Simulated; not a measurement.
# Tl2Li4In2, a composed functional: a self-consistent calculation at fixed positions

Program: an electronic-structure code (development build), plane waves with its own PAW datasets. The cell is a known structure type with other elements put in, then strained and with its atoms displaced. It was generated, and needn't be a real material.

## Input

Lengths are in Å, energies in eV and positions fractional. Keys for the starting density, mixing and convergence are left out.

```yaml
crystal:
  lattice:
    - [-3.739375, 3.687503, 3.120544]
    - [3.783964, -3.671378, 3.154128]
    - [3.704944, 3.636947, -3.101519]
  atoms:
    - { symbol: Tl, position: [0.230891, 0.246295, 0.037669] }
    - { symbol: Tl, position: [0.731756, 0.755761, 0.982681] }
    - { symbol: Li, position: [0.672494, 0.164219, 0.862097] }
    - { symbol: Li, position: [0.172592, 0.342873, 0.453157] }
    - { symbol: Li, position: [0.29406, 0.813453, 0.066665] }
    - { symbol: Li, position: [0.818259, 0.71136, 0.499117] }
    - { symbol: In, position: [0.680284, 0.253142, 0.511201] }
    - { symbol: In, position: [0.207496, 0.699734, 0.44113] }
kpoints:
  mp_grid: { grid: [4, 4, 4], shift: [0.5, 0.0, 0.5] }
magnetization:
  spin_polarized: false
scf:
  occupations: { method: fermi_dirac, width: 0.0207 }
  lower_state_search: "off"
hamiltonian:
  pseudopotentials: { kind: paw }
  xc: { exchange: r2scan, correlation: pbe }
basis:
  ecutwfc: 500
```

## Result

- Free energy: -34956.3567 eV per cell, -4369.5446 eV per atom (its zero depends on the PAW datasets)
- Energy extrapolated to zero smearing: -34956.3550 eV per cell
- Valence electrons: 64
- k-points at the start of the run: 32
- Spin: not polarised

Electrons near each atom are the smooth valence density's integral over a sphere (radii in Å: Tl 1.40, Li 1.40, In 1.40). The spheres may overlap, only waves up to 11 Å⁻¹ are summed, and the values aren't ionic charges.

| Atom | Electrons |
|---|---|
| Tl 1 | 11.32 |
| Tl 2 | 11.29 |
| Li 3 | 2.78 |
| Li 4 | 3.03 |
| Li 5 | 2.65 |
| Li 6 | 2.70 |
| In 7 | 11.48 |
| In 8 | 11.53 |

Long-wave Fourier components of the smooth valence density, as its integral over the cell times exp(-iG·r), in electrons:

| h k l | d, Å | Re | Im |
|---|---|---|---|
| 1 -1 0 | 5.261 | -1.37 | -1.17 |
| 0 0 1 | 5.212 | -1.11 | -4.23 |
| 0 1 0 | 4.843 | -2.61 | -0.05 |
| 1 0 0 | 4.777 | -1.28 | -0.72 |
| 1 0 -1 | 4.776 | 9.24 | 1.89 |
| 0 1 -1 | 4.753 | 4.46 | -0.45 |
| 1 -1 -1 | 3.744 | 26.4 | 4.46 |
| 1 -1 1 | 3.662 | 27.6 | 5.46 |
| 1 1 -1 | 3.137 | -21.4 | -9.12 |
| 1 -2 0 | 2.965 | 1.77 | -0.76 |
| 0 1 1 | 2.954 | 7.56 | 2.71 |
| 2 -1 -1 | 2.940 | -9.91 | -2.66 |
| 1 -2 1 | 2.924 | 3.56 | 1.45 |
| 2 -1 0 | 2.920 | 8.23 | 3.41 |

This state isn't known to be the ground state.
